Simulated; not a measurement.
# MnGe2Ta2, PBE: a self-consistent calculation at fixed positions

Program: an electronic-structure code (development build), plane waves with its own PAW datasets. The cell is a crystal's, with a point defect. It was generated, and needn't be a real material.

## Input

Lengths are in Å, energies in eV and positions fractional. Keys for the starting density, mixing and convergence are left out.

```yaml
crystal:
  lattice:
    - [4.321133, -0.005539, 0.00642]
    - [-0.005539, 4.342034, -0.005589]
    - [0.009306, -0.008101, 6.264527]
  atoms:
    - { symbol: Mn, position: [0.995988, 0.019379, 0.982765] }
    - { symbol: Ge, position: [0.004085, 0.531039, 0.736215] }
    - { symbol: Ge, position: [0.516398, 0.982291, 0.230999] }
    - { symbol: Ta, position: [0.959411, 6.0e-05, 0.503795] }
    - { symbol: Ta, position: [0.485862, 0.527553, 0.508278] }
kpoints:
  mp_grid: { grid: [4, 4, 3], shift: [0.0, 0.0, 0.0] }
magnetization:
  spin_polarized: false
scf:
  occupations: { method: fermi_dirac }
  lower_state_search: "off"
hamiltonian:
  pseudopotentials: { kind: paw }
  xc: pbe
basis:
  ecutwfc: 420
```

## Result

- Free energy: -32348.9042 eV per cell, -6469.7808 eV per atom (its zero depends on the PAW datasets)
- Energy extrapolated to zero smearing: -32348.7471 eV per cell
- Valence electrons: 69
- k-points at the start of the run: 26
- Spin: not polarised

Electrons near each atom are the smooth valence density's integral over a sphere (radii in Å: Mn 1.40, Ge 1.40, Ta 1.40). The spheres may overlap, only waves up to 11 Å⁻¹ are summed, and the values aren't ionic charges.

| Atom | Electrons |
|---|---|
| Mn 1 | 14.04 |
| Ge 2 | 13.32 |
| Ge 3 | 13.08 |
| Ta 4 | 11.12 |
| Ta 5 | 11.11 |

Long-wave Fourier components of the smooth valence density, as its integral over the cell times exp(-iG·r), in electrons:

| h k l | d, Å | Re | Im |
|---|---|---|---|
| 0 0 1 | 6.264 | -7.77 | 2.35 |
| 0 1 0 | 4.342 | 12.5 | 3.62 |
| 1 0 0 | 4.321 | 12.1 | 2.73 |
| 0 1 -1 | 3.573 | 14.0 | 16.9 |
| 0 1 1 | 3.564 | 12.4 | -22.6 |
| 1 0 1 | 3.562 | 10.6 | 21.1 |
| 1 0 -1 | 3.552 | 7.95 | -22.8 |
| 0 0 2 | 3.132 | 4.65 | -2.85 |
| 1 -1 0 | 3.067 | 3.92 | 5.39 |
| 1 1 0 | 3.059 | 4.03 | 2.22 |
| 1 -1 1 | 2.759 | 1.40 | 0.17 |
| 1 -1 -1 | 2.750 | -5.06 | -2.59 |
| 1 1 1 | 2.749 | -3.98 | -0.40 |
| 1 1 -1 | 2.748 | 0.07 | -3.78 |

This state isn't known to be the ground state.
